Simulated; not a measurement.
# PbAs, PBE: a self-consistent calculation at fixed positions

Program: an electronic-structure code (development build), plane waves with its own PAW datasets. The cell is a known structure type with other elements put in, then strained and with its atoms displaced. It was generated, and needn't be a real material.

## Input

Lengths are in Å, energies in eV and positions fractional. Keys for the starting density, mixing and convergence are left out.

```yaml
crystal:
  lattice:
    - [-0.000338, 3.12892, 3.034969]
    - [3.286739, -0.112658, 3.147289]
    - [3.213885, 3.168386, -0.039804]
  atoms:
    - { symbol: Pb, position: [0.001107, 0.948908, 0.003748] }
    - { symbol: As, position: [0.251547, 0.213705, 0.255217] }
kpoints:
  mp_grid: { grid: [5, 5, 5], shift: [0.5, 0.5, 0.0] }
magnetization:
  spin_polarized: false
scf:
  occupations: { method: fermi_dirac }
  lower_state_search: "off"
hamiltonian:
  pseudopotentials: { kind: paw }
  xc: pbe
basis:
  ecutwfc: 420
```

## Result

- Free energy: -16762.0864 eV per cell, -8381.0432 eV per atom (its zero depends on the PAW datasets)
- Energy extrapolated to zero smearing: -16762.0650 eV per cell
- Valence electrons: 29
- k-points at the start of the run: 63
- Spin: not polarised

Electrons near each atom are the smooth valence density's integral over a sphere (radii in Å: Pb 1.40, As 1.40). The spheres may overlap, only waves up to 11 Å⁻¹ are summed, and the values aren't ionic charges.

| Atom | Electrons |
|---|---|
| Pb 1 | 12.06 |
| As 2 | 14.02 |

Long-wave Fourier components of the smooth valence density, as its integral over the cell times exp(-iG·r), in electrons:

| h k l | d, Å | Re | Im |
|---|---|---|---|
| 0 1 0 | 3.796 | 11.3 | -8.32 |
| 0 0 1 | 3.684 | 8.60 | -11.6 |
| 1 1 1 | 3.620 | 6.40 | 13.6 |
| 1 0 0 | 3.618 | 8.73 | -11.3 |
| 0 1 1 | 3.249 | -2.64 | 0.33 |
| 1 0 1 | 3.202 | -2.49 | 0.20 |
| 1 1 0 | 3.108 | -2.65 | 0.17 |
| 1 -1 0 | 2.306 | 13.1 | -3.67 |
| 0 1 -1 | 2.285 | 12.8 | 3.89 |
| 1 2 1 | 2.271 | 11.7 | 6.27 |
| 1 1 2 | 2.256 | 13.0 | 2.60 |
| 1 0 -1 | 2.222 | 13.0 | 0.26 |
| 2 1 1 | 2.179 | 12.4 | 2.73 |
| 0 2 1 | 1.982 | 0.51 | 8.85 |

This state isn't known to be the ground state.
